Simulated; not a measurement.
# Rh2I6Pt, r2SCAN: a self-consistent calculation at fixed positions

Program: an electronic-structure code (development build), plane waves with its own PAW datasets. The cell is a crystal's, with a point defect. It was generated, and needn't be a real material.

## Input

Lengths are in Å, energies in eV and positions fractional. Keys for the starting density, mixing and convergence are left out.

```yaml
crystal:
  lattice:
    - [-0.005443, 5.065117, 5.034985]
    - [5.053222, 0.027081, 5.002461]
    - [5.039726, 5.019096, 0.040577]
  atoms:
    - { symbol: Rh, position: [0.259113, 0.205417, 0.749341] }
    - { symbol: I, position: [0.77071, 0.763181, 0.231638] }
    - { symbol: I, position: [0.747948, 0.255066, 0.267922] }
    - { symbol: I, position: [0.225321, 0.798451, 0.728451] }
    - { symbol: I, position: [0.228076, 0.730069, 0.259503] }
    - { symbol: I, position: [0.714779, 0.25671, 0.75976] }
    - { symbol: Rh, position: [0.276748, 0.277886, 0.244781] }
    - { symbol: I, position: [0.786707, 0.747763, 0.729123] }
    - { symbol: Pt, position: [0.992958, 0.987214, 0.006112] }
kpoints:
  mp_grid: { grid: [3, 3, 3], shift: [0.5, 0.5, 0.0] }
magnetization:
  spin_polarized: false
scf:
  occupations: { method: fermi_dirac }
  lower_state_search: "off"
hamiltonian:
  pseudopotentials: { kind: paw }
  xc: r2scan
basis:
  ecutwfc: 500
```

## Result

- Free energy: -70525.8749 eV per cell, -7836.2083 eV per atom (its zero depends on the PAW datasets)
- Energy extrapolated to zero smearing: -70525.6293 eV per cell
- Valence electrons: 154
- k-points at the start of the run: 14
- Spin: not polarised

Electrons near each atom are the smooth valence density's integral over a sphere (radii in Å: Rh 1.40, I 1.40, Pt 1.40). The spheres may overlap, only waves up to 11 Å⁻¹ are summed, and the values aren't ionic charges.

| Atom | Electrons |
|---|---|
| Rh 1 | 15.93 |
| I 2 | 15.41 |
| I 3 | 15.07 |
| I 4 | 15.21 |
| I 5 | 15.16 |
| I 6 | 15.08 |
| Rh 7 | 15.68 |
| I 8 | 15.00 |
| Pt 9 | 17.83 |

Long-wave Fourier components of the smooth valence density, as its integral over the cell times exp(-iG·r), in electrons:

| h k l | d, Å | Re | Im |
|---|---|---|---|
| 1 0 0 | 5.835 | 18.2 | -0.21 |
| 1 1 1 | 5.827 | 23.1 | 1.25 |
| 0 1 0 | 5.785 | 19.4 | 0.49 |
| 0 0 1 | 5.764 | 12.1 | -0.58 |
| 0 1 1 | 5.049 | 14.6 | 8.92 |
| 1 0 1 | 5.028 | 14.3 | 1.72 |
| 1 1 0 | 4.998 | 14.5 | 12.9 |
| 2 1 1 | 3.571 | 11.8 | -14.6 |
| 1 -1 0 | 3.570 | 14.2 | -16.5 |
| 1 1 2 | 3.556 | 13.3 | -0.13 |
| 1 2 1 | 3.555 | 12.4 | 1.71 |
| 1 0 -1 | 3.549 | 10.9 | 1.81 |
| 0 1 -1 | 3.519 | 11.5 | -9.65 |
| 1 -1 -1 | 3.047 | 1.37 | 0.26 |

This state isn't known to be the ground state.
